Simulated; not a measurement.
# Zn6Ta2N8, r2SCAN: a self-consistent calculation at fixed positions

Program: an electronic-structure code (development build), plane waves with its own PAW datasets. The cell is a crystal's, with a point defect. It was generated, and needn't be a real material.

## Input

Lengths are in Å, energies in eV and positions fractional. Keys for the starting density, mixing and convergence are left out.

```yaml
crystal:
  lattice:
    - [6.58155, -0.017971, -0.011514]
    - [-0.015568, 5.69589, -0.002678]
    - [-0.009339, -0.002507, 5.304723]
  atoms:
    - { symbol: Zn, position: [0.244936, 0.849627, 0.658195] }
    - { symbol: Ta, position: [0.257808, 0.158343, 0.156172] }
    - { symbol: Zn, position: [0.748618, 0.844781, 0.663469] }
    - { symbol: Zn, position: [0.751603, 0.157522, 0.157752] }
    - { symbol: Zn, position: [0.994869, 0.311306, 0.671797] }
    - { symbol: Zn, position: [0.500082, 0.683768, 0.183446] }
    - { symbol: Ta, position: [0.002552, 0.671018, 0.15965] }
    - { symbol: Zn, position: [0.501885, 0.333915, 0.663505] }
    - { symbol: "N", position: [0.746565, 0.844604, 0.030615] }
    - { symbol: "N", position: [0.745724, 0.156192, 0.527492] }
    - { symbol: "N", position: [0.250566, 0.833303, 0.026783] }
    - { symbol: "N", position: [0.249533, 0.160151, 0.523892] }
    - { symbol: "N", position: [0.000428, 0.294101, 0.1041] }
    - { symbol: "N", position: [0.497904, 0.706906, 0.601734] }
    - { symbol: "N", position: [0.998135, 0.68884, 0.594616] }
    - { symbol: "N", position: [0.499553, 0.318626, 0.085573] }
kpoints:
  mp_grid: { grid: [3, 3, 4], shift: [0.0, 0.5, 0.0] }
magnetization:
  spin_polarized: false
scf:
  occupations: { method: fermi_dirac }
  lower_state_search: "off"
hamiltonian:
  pseudopotentials: { kind: paw }
  xc: r2scan
basis:
  ecutwfc: 500
```

## Result

- Free energy: -42922.8112 eV per cell, -2682.6757 eV per atom (its zero depends on the PAW datasets)
- Energy extrapolated to zero smearing: -42922.7250 eV per cell
- Valence electrons: 138
- k-points at the start of the run: 19
- Spin: not polarised

Electrons near each atom are the smooth valence density's integral over a sphere (radii in Å: Zn 1.40, Ta 1.40, N 1.02). The spheres may overlap, only waves up to 11 Å⁻¹ are summed, and the values aren't ionic charges.

| Atom | Electrons |
|---|---|
| Zn 1 | 12.40 |
| Ta 2 | 12.19 |
| Zn 3 | 12.39 |
| Zn 4 | 12.40 |
| Zn 5 | 11.47 |
| Zn 6 | 11.50 |
| Ta 7 | 11.17 |
| Zn 8 | 11.41 |
| N 9 | 4.97 |
| N 10 | 4.83 |
| N 11 | 5.13 |
| N 12 | 5.01 |
| N 13 | 5.13 |
| N 14 | 4.83 |
| N 15 | 4.86 |
| N 16 | 5.03 |

Long-wave Fourier components of the smooth valence density, as its integral over the cell times exp(-iG·r), in electrons:

| h k l | d, Å | Re | Im |
|---|---|---|---|
| 1 0 0 | 6.581 | -0.58 | 0.39 |
| 0 1 0 | 5.696 | 8.86 | -0.26 |
| 0 0 1 | 5.305 | -0.61 | 0.85 |
| 1 -1 0 | 4.319 | -0.08 | 2.30 |
| 1 1 0 | 4.295 | 2.25 | -1.16 |
| 1 0 -1 | 4.137 | 0.18 | -1.25 |
| 1 0 1 | 4.123 | 0.64 | 2.25 |
| 0 1 -1 | 3.884 | 2.96 | -0.28 |
| 0 1 1 | 3.880 | -3.54 | 0.95 |
| 1 -1 -1 | 3.352 | -3.66 | -0.34 |
| 1 -1 1 | 3.346 | 1.75 | 2.28 |
| 1 1 -1 | 3.343 | 0.77 | 1.68 |
| 1 1 1 | 3.333 | -0.23 | 0.38 |
| 2 0 0 | 3.291 | 0.00 | 0.09 |

This state isn't known to be the ground state.
